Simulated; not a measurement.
# Mg8Ge8Ba8, a composed functional: a self-consistent calculation at fixed positions

Program: an electronic-structure code (development build), plane waves with its own PAW datasets. The cell is a crystal's, with a point defect. It was generated, and needn't be a real material.

## Input

Lengths are in Å, energies in eV and positions fractional. Keys for the starting density, mixing and convergence are left out.

```yaml
crystal:
  lattice:
    - [4.821396, 4.68176, -7.826558]
    - [0.109003, 9.167079, -0.051227]
    - [4.585149, 0.010782, 7.694467]
  atoms:
    - { symbol: Mg, position: [0.993558, 0.004377, 0.996132] }
    - { symbol: Mg, position: [0.016069, 0.484838, 0.990228] }
    - { symbol: Ge, position: [0.510647, 0.244327, 0.512957] }
    - { symbol: Mg, position: [0.48532, 0.764287, 0.49447] }
    - { symbol: Mg, position: [0.254662, 0.120598, 0.257378] }
    - { symbol: Mg, position: [0.246385, 0.629252, 0.258369] }
    - { symbol: Mg, position: [0.748683, 0.380408, 0.747605] }
    - { symbol: Mg, position: [0.756255, 0.863381, 0.764816] }
    - { symbol: Ba, position: [0.424376, 0.281221, 0.078224] }
    - { symbol: Ba, position: [0.435669, 0.751054, 0.098208] }
    - { symbol: Ba, position: [0.9261, 0.041564, 0.599546] }
    - { symbol: Ba, position: [0.925261, 0.536393, 0.57994] }
    - { symbol: Ba, position: [0.329524, 0.096624, 0.663001] }
    - { symbol: Ba, position: [0.330193, 0.583726, 0.685491] }
    - { symbol: Ba, position: [0.83936, 0.337959, 0.160906] }
    - { symbol: Ba, position: [0.818445, 0.835589, 0.154957] }
    - { symbol: Ge, position: [0.141722, 0.459546, 0.360612] }
    - { symbol: Ge, position: [0.152327, 0.916256, 0.34701] }
    - { symbol: Ge, position: [0.654371, 0.16014, 0.840893] }
    - { symbol: Mg, position: [0.637871, 0.680488, 0.842516] }
    - { symbol: Ge, position: [0.075931, 0.21576, 0.884306] }
    - { symbol: Ge, position: [0.094845, 0.711048, 0.881054] }
    - { symbol: Ge, position: [0.605822, 0.464297, 0.395189] }
    - { symbol: Ge, position: [0.589031, 0.953088, 0.399973] }
kpoints:
  mp_grid: { grid: [3, 3, 3], shift: [0.5, 0.0, 0.5] }
magnetization:
  spin_polarized: false
scf:
  occupations: { method: methfessel_paxton, width: 0.1899 }
  lower_state_search: "off"
hamiltonian:
  pseudopotentials: { kind: paw }
  xc: { exchange: { rpbe: 0.29, pbe: 0.71 }, correlation: lyp }
basis:
  ecutwfc: 420
```

## Result

- Free energy: -97362.2265 eV per cell, -4056.7594 eV per atom (its zero depends on the PAW datasets)
- Energy extrapolated to zero smearing: -97362.2290 eV per cell
- Valence electrons: 272
- k-points at the start of the run: 14
- Spin: not polarised

Electrons near each atom are the smooth valence density's integral over a sphere (radii in Å: Mg 1.40, Ge 1.40, Ba 1.40). The spheres may overlap, only waves up to 11 Å⁻¹ are summed, and the values aren't ionic charges.

| Atom | Electrons |
|---|---|
| Mg 1 | 9.03 |
| Mg 2 | 9.05 |
| Ge 3 | 12.81 |
| Mg 4 | 9.08 |
| Mg 5 | 8.97 |
| Mg 6 | 9.05 |
| Mg 7 | 9.07 |
| Mg 8 | 9.08 |
| Ba 9 | 7.40 |
| Ba 10 | 7.44 |
| Ba 11 | 7.44 |
| Ba 12 | 7.40 |
| Ba 13 | 7.40 |
| Ba 14 | 7.40 |
| Ba 15 | 7.41 |
| Ba 16 | 7.43 |
| Ge 17 | 12.93 |
| Ge 18 | 13.01 |
| Ge 19 | 13.03 |
| Mg 20 | 9.16 |
| Ge 21 | 13.03 |
| Ge 22 | 13.00 |
| Ge 23 | 12.95 |
| Ge 24 | 12.96 |

Long-wave Fourier components of the smooth valence density, as the integral over the cell of the density times exp(-iG·r), in electrons:

| h k l | d, Å | Re | Im |
|---|---|---|---|
| 1 0 0 | 8.086 | -0.33 | -1.46 |
| 1 1 0 | 8.063 | 2.70 | 6.80 |
| 0 0 1 | 7.924 | -7.62 | 2.44 |
| 0 1 0 | 7.886 | -0.05 | -2.88 |
| 1 0 -1 | 7.746 | 74.5 | -2.77 |
| 0 1 1 | 6.410 | 8.76 | 2.59 |
| 1 1 -1 | 6.399 | 8.03 | -1.17 |
| 1 1 1 | 5.117 | -3.23 | 0.01 |
| 0 1 -1 | 5.021 | -6.05 | -2.38 |
| 2 1 -1 | 5.015 | -5.43 | 2.30 |
| 1 -1 -1 | 4.935 | 7.49 | 9.46 |
| 2 1 0 | 4.700 | 1.46 | -3.64 |
| 1 0 1 | 4.674 | 6.25 | 8.90 |
| 1 -1 0 | 4.595 | -9.76 | 0.63 |

This state isn't known to be the ground state.
